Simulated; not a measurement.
# OLa4, PBE: a self-consistent calculation at fixed positions

Program: an electronic-structure code (development build), plane waves with its own PAW datasets. The system is an isolated atom, molecule or cluster in a periodic box.

## Input

Lengths are in Å, energies in eV and positions fractional. Keys for the starting density, mixing and convergence are left out.

```yaml
crystal:
  lattice:
    - [11.689295, 0.0, 0.0]
    - [0.0, 11.689295, 0.0]
    - [0.0, 0.0, 11.689295]
  atoms:
    - { symbol: O, position: [0.5, 0.5, 0.5] }
    - { symbol: La, position: [0.617315632, 0.382684368, 0.382684368] }
    - { symbol: La, position: [0.382684368, 0.617315632, 0.382684368] }
    - { symbol: La, position: [0.382684368, 0.382684368, 0.617315632] }
    - { symbol: La, position: [0.617315632, 0.617315632, 0.617315632] }
kpoints:
  mp_grid: { grid: [1, 1, 1], shift: [0.0, 0.0, 0.0] }
magnetization:
  spin_polarized: false
scf:
  occupations: { method: fermi_dirac }
  lower_state_search: "off"
hamiltonian:
  pseudopotentials: { kind: paw }
  xc: pbe
basis:
  ecutwfc: 420
```

## Result

- Free energy: -25560.8041 eV per cell, -5112.1608 eV per atom (its zero depends on the PAW datasets)
- Energy extrapolated to zero smearing: -25560.3205 eV per cell
- Valence electrons: 50
- k-points at the start of the run: 1
- Spin: not polarised

Electrons near each atom are the smooth valence density's integral over a sphere (radii in Å: O 0.95, La 1.40). The spheres may overlap, only waves up to 11 Å⁻¹ are summed, and the values aren't ionic charges.

| Atom | Electrons |
|---|---|
| O 1 | 5.67 |
| La 2 | 8.18 |
| La 3 | 8.18 |
| La 4 | 8.18 |
| La 5 | 8.18 |

Long-wave Fourier components of the smooth valence density, as its integral over the cell times exp(-iG·r), in electrons:

| h k l | d, Å | Re | Im |
|---|---|---|---|
| 0 0 1 | 11.689 | -36.0 | 0.00 |
| 0 1 0 | 11.689 | -36.0 | 0.00 |
| 1 0 0 | 11.689 | -36.0 | 0.00 |
| 0 1 1 | 8.266 | 26.4 | 0.00 |
| 0 1 -1 | 8.266 | 26.4 | 0.00 |
| 1 0 1 | 8.266 | 26.4 | 0.00 |
| 1 0 -1 | 8.266 | 26.4 | 0.00 |
| 1 1 0 | 8.266 | 26.4 | 0.00 |
| 1 -1 0 | 8.266 | 26.4 | 0.00 |
| 1 1 1 | 6.749 | -19.8 | -9.75 |
| 1 1 -1 | 6.749 | -19.8 | 9.75 |
| 1 -1 1 | 6.749 | -19.8 | 9.75 |
| 1 -1 -1 | 6.749 | -19.8 | -9.75 |
| 0 0 2 | 5.845 | 9.36 | 0.00 |

This state isn't known to be the ground state.
